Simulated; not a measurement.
# Al11As12, r2SCAN: a self-consistent calculation at fixed positions

Program: an electronic-structure code (development build), plane waves with its own PAW datasets. The cell is a crystal's, with a point defect. It was generated, and needn't be a real material.

## Input

Lengths are in Å, energies in eV and positions fractional. Keys for the starting density, mixing and convergence are left out.

```yaml
crystal:
  lattice:
    - [0.0, 5.62211022, 5.62211022]
    - [5.62211022, 0.0, 5.62211022]
    - [8.43316533, 8.43316533, 0.0]
  atoms:
    - { symbol: Al, position: [0.0, 0.0, 0.333333333] }
    - { symbol: Al, position: [0.0, 0.0, 0.666666667] }
    - { symbol: Al, position: [0.0, 0.5, 0.0] }
    - { symbol: Al, position: [0.0, 0.5, 0.333333333] }
    - { symbol: Al, position: [0.0, 0.5, 0.666666667] }
    - { symbol: Al, position: [0.5, 0.0, 0.0] }
    - { symbol: Al, position: [0.5, 0.0, 0.333333333] }
    - { symbol: Al, position: [0.5, 0.0, 0.666666667] }
    - { symbol: Al, position: [0.5, 0.5, 0.0] }
    - { symbol: Al, position: [0.5, 0.5, 0.333333333] }
    - { symbol: Al, position: [0.5, 0.5, 0.666666667] }
    - { symbol: As, position: [0.125, 0.125, 0.083333333], spin: 0.5 }
    - { symbol: As, position: [0.125, 0.125, 0.416666667] }
    - { symbol: As, position: [0.125, 0.125, 0.75], spin: 0.5 }
    - { symbol: As, position: [0.125, 0.625, 0.083333333], spin: 0.5 }
    - { symbol: As, position: [0.125, 0.625, 0.416666667] }
    - { symbol: As, position: [0.125, 0.625, 0.75] }
    - { symbol: As, position: [0.625, 0.125, 0.083333333], spin: 0.5 }
    - { symbol: As, position: [0.625, 0.125, 0.416666667] }
    - { symbol: As, position: [0.625, 0.125, 0.75] }
    - { symbol: As, position: [0.625, 0.625, 0.083333333] }
    - { symbol: As, position: [0.625, 0.625, 0.416666667] }
    - { symbol: As, position: [0.625, 0.625, 0.75] }
kpoints:
  mp_grid: { grid: [3, 3, 2], shift: [0.0, 0.0, 0.5] }
magnetization:
  spin_polarized: true
scf:
  occupations: { method: gaussian, width: 0.0579 }
hamiltonian:
  pseudopotentials: { kind: paw }
  xc: r2scan
basis:
  ecutwfc: 500
total_charge: -1
```

## Result

- Free energy: -64323.7340 eV per cell, -2796.6841 eV per atom (its zero depends on the PAW datasets)
- Energy extrapolated to zero smearing: -64323.7310 eV per cell
- Valence electrons: 214
- k-points at the start of the run: 6
- Spin: collinear

Electrons near each atom are the smooth valence density's integral over a sphere (radii in Å: Al 1.40, As 1.40). The spheres may overlap, only waves up to 11 Å⁻¹ are summed, and the values aren't ionic charges. The spin moments are the program's own, from other spheres that don't overlap.

| Atom | Electrons | Spin moment, μB |
|---|---|---|
| Al 1 | 2.26 | 0.01 |
| Al 2 | 2.26 | 0.00 |
| Al 3 | 2.25 | 0.00 |
| Al 4 | 2.25 | 0.00 |
| Al 5 | 2.26 | 0.00 |
| Al 6 | 2.25 | 0.00 |
| Al 7 | 2.25 | 0.00 |
| Al 8 | 2.26 | 0.00 |
| Al 9 | 2.25 | 0.00 |
| Al 10 | 2.25 | 0.00 |
| Al 11 | 2.25 | 0.00 |
| As 12 | 14.19 | 0.23 |
| As 13 | 14.40 | 0.04 |
| As 14 | 14.21 | 0.16 |
| As 15 | 14.19 | 0.21 |
| As 16 | 14.41 | 0.01 |
| As 17 | 14.41 | 0.00 |
| As 18 | 14.19 | 0.21 |
| As 19 | 14.41 | 0.01 |
| As 20 | 14.41 | 0.00 |
| As 21 | 14.41 | 0.00 |
| As 22 | 14.41 | 0.00 |
| As 23 | 14.41 | 0.00 |

Long-wave Fourier components of the smooth valence density, as its integral over the cell times exp(-iG·r), in electrons:

| h k l | d, Å | Re | Im |
|---|---|---|---|
| 0 0 1 | 9.738 | -2.42 | 0.00 |
| 1 1 1 | 6.886 | -2.06 | 0.04 |
| 0 1 0 | 6.492 | -1.95 | -0.09 |
| 1 0 1 | 6.492 | -2.01 | 0.01 |
| 0 1 1 | 6.492 | -2.01 | 0.01 |
| 1 0 0 | 6.492 | -1.95 | -0.09 |
| 1 1 2 | 5.622 | -1.75 | 0.08 |
| 1 1 0 | 5.622 | -1.81 | -0.02 |
| 0 0 2 | 4.869 | -1.49 | -0.12 |
| 0 1 2 | 4.723 | -1.50 | 0.02 |
| 0 1 -1 | 4.723 | -1.43 | -0.03 |
| 1 0 2 | 4.723 | -1.50 | 0.02 |
| 1 0 -1 | 4.723 | -1.43 | -0.03 |
| 1 1 3 | 3.975 | -1.02 | 0.02 |

This state isn't known to be the ground state.
